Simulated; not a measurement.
# Li4Sr4Sn4, a composed functional: a self-consistent calculation at fixed positions

Program: an electronic-structure code (development build), plane waves with its own PAW datasets. The cell is a known structure type with other elements put in, then strained and with its atoms displaced. It was generated, and needn't be a real material.

## Input

Lengths are in Å, energies in eV and positions fractional. Keys for the starting density, mixing and convergence are left out.

```yaml
crystal:
  lattice:
    - [4.243972, -0.098051, 0.041273]
    - [-2.206901, 3.90023, -0.046984]
    - [0.169229, -0.12474, 17.754807]
  atoms:
    - { symbol: Li, position: [0.341743, 0.676063, 0.160165] }
    - { symbol: Li, position: [0.674141, 0.329723, 0.66296] }
    - { symbol: Li, position: [0.328172, 0.672883, 0.338355] }
    - { symbol: Li, position: [0.663854, 0.326681, 0.839946] }
    - { symbol: Sr, position: [0.001107, 0.988679, 0.997556] }
    - { symbol: Sr, position: [0.001441, 0.012113, 0.50154] }
    - { symbol: Sn, position: [0.344906, 0.672846, 0.619618] }
    - { symbol: Sn, position: [0.660246, 0.333989, 0.11771] }
    - { symbol: Sn, position: [0.336326, 0.665752, 0.882668] }
    - { symbol: Sn, position: [0.661888, 0.324021, 0.385292] }
    - { symbol: Sr, position: [0.007352, 0.004682, 0.248725] }
    - { symbol: Sr, position: [0.00217, 0.002643, 0.751811] }
kpoints:
  mp_grid: { grid: [5, 5, 1], shift: [0.5, 0.0, 0.5] }
magnetization:
  spin_polarized: false
scf:
  occupations: { method: fermi_dirac, width: 0.0232 }
  lower_state_search: "off"
hamiltonian:
  pseudopotentials: { kind: paw }
  xc: { exchange: r2scan, correlation: pbesol }
basis:
  ecutwfc: 500
```

## Result

- Free energy: -39263.1180 eV per cell, -3271.9265 eV per atom (its zero depends on the PAW datasets)
- Energy extrapolated to zero smearing: -39263.1114 eV per cell
- Valence electrons: 108
- k-points at the start of the run: 13
- Spin: not polarised

Electrons near each atom are the smooth valence density's integral over a sphere (radii in Å: Li 1.40, Sr 1.40, Sn 1.40). The spheres may overlap, only waves up to 11 Å⁻¹ are summed, and the values aren't ionic charges.

| Atom | Electrons |
|---|---|
| Li 1 | 2.97 |
| Li 2 | 2.97 |
| Li 3 | 2.94 |
| Li 4 | 2.98 |
| Sr 5 | 8.07 |
| Sr 6 | 8.08 |
| Sn 7 | 12.42 |
| Sn 8 | 12.42 |
| Sn 9 | 12.44 |
| Sn 10 | 12.41 |
| Sr 11 | 8.11 |
| Sr 12 | 8.12 |

Long-wave Fourier components of the smooth valence density, as its integral over the cell times exp(-iG·r), in electrons:

| h k l | d, Å | Re | Im |
|---|---|---|---|
| 0 0 1 | 17.751 | 0.22 | 0.55 |
| 0 0 2 | 8.876 | 0.25 | 0.10 |
| 0 0 3 | 5.917 | -0.60 | -0.07 |
| 0 0 4 | 4.438 | -21.5 | 1.52 |
| 0 1 0 | 3.848 | 0.69 | -0.36 |
| 1 -1 0 | 3.786 | -0.14 | 0.09 |
| 0 1 -1 | 3.771 | 16.6 | 1.23 |
| 0 1 1 | 3.750 | -17.6 | 0.97 |
| 1 -1 1 | 3.721 | -16.7 | -0.68 |
| 1 -1 -1 | 3.686 | 17.8 | -1.18 |
| 1 0 0 | 3.645 | -1.91 | -0.27 |
| 1 0 1 | 3.578 | 15.7 | -0.39 |
| 1 0 -1 | 3.564 | -15.3 | -0.38 |
| 0 0 5 | 3.550 | 0.31 | -0.43 |

This state isn't known to be the ground state.
